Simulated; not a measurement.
# CuEuO2, PBE: a self-consistent calculation at fixed positions

Program: an electronic-structure code (development build), plane waves with its own PAW datasets. The cell is strained, with displaced atoms. It was generated, and needn't be a real material.

## Input

Lengths are in Å, energies in eV and positions fractional. Keys for the starting density, mixing and convergence are left out.

```yaml
crystal:
  lattice:
    - [1.91259, 3.246427, -0.03232]
    - [-1.738645, 3.146, -0.003795]
    - [-0.102694, -2.163492, 5.907963]
  atoms:
    - { symbol: Cu, position: [0.011335, 0.000284, 0.993616], spin: 1, spin_axis: [0.02483, -0.84654, -0.53174] }
    - { symbol: Eu, position: [0.494784, 0.459796, 0.491157], spin: 7, spin_axis: [0.48081, -0.87615, 0.0345] }
    - { symbol: O, position: [0.107377, 0.106913, 0.316313] }
    - { symbol: O, position: [0.912085, 0.906089, 0.687675] }
kpoints:
  mp_grid: { grid: [6, 6, 3], shift: [0.5, 0.5, 0.0] }
magnetization:
  noncollinear: true
  spin_orbit: false
scf:
  occupations: { method: fermi_dirac }
hamiltonian:
  pseudopotentials: { kind: paw }
  xc: pbe
basis:
  ecutwfc: 420
```

## Result

- Free energy: -16529.4576 eV per cell, -4132.3644 eV per atom (its zero depends on the PAW datasets)
- Energy extrapolated to zero smearing: -16529.3844 eV per cell
- Valence electrons: 48
- k-points at the start of the run: 54
- Spin: spinor wavefunctions
- Total spin moment of the cell: about (2.9, -5.2, 0.2) μB

Electrons near each atom are the smooth valence density's integral over a sphere (radii in Å: Cu 1.40, Eu 1.40, O 0.95). The spheres may overlap, only waves up to 11 Å⁻¹ are summed, and the values aren't ionic charges. The spin moments are the program's own, under a smooth weight round each atom that overlaps its neighbours', so an atom can show some of a neighbour's spin and they needn't add up to the total.

| Atom | Electrons | Spin moment (x, y, z), μB |
|---|---|---|
| Cu 1 | 18.86 | -0.06, 0.11, -0.01 |
| Eu 2 | 14.83 | 2.87, -5.21, 0.23 |
| O 3 | 5.67 | 0.01, -0.03, 0.00 |
| O 4 | 5.68 | 0.00, 0.00, 0.00 |

Long-wave Fourier components of the smooth valence density, as its integral over the cell times exp(-iG·r), in electrons:

| h k l | d, Å | Re | Im |
|---|---|---|---|
| 0 0 1 | 5.895 | -1.10 | -0.02 |
| 1 0 0 | 3.180 | 12.4 | -1.86 |
| 1 1 -1 | 3.147 | 11.8 | -4.57 |
| 1 0 -1 | 3.064 | 26.3 | -1.94 |
| 0 1 0 | 3.052 | 12.5 | -2.78 |
| 1 1 0 | 2.993 | 26.6 | 1.34 |
| 0 0 2 | 2.948 | 17.7 | 2.38 |
| 0 1 -1 | 2.914 | 25.5 | 1.18 |
| 1 1 -2 | 2.601 | 14.3 | -0.04 |
| 1 0 1 | 2.592 | 15.0 | 0.83 |
| 0 1 1 | 2.545 | 14.4 | 3.37 |
| 1 0 -2 | 2.413 | -2.35 | -1.07 |
| 1 1 1 | 2.358 | -1.66 | -2.08 |
| 0 1 -2 | 2.321 | -1.84 | -1.94 |

This state isn't known to be the ground state.
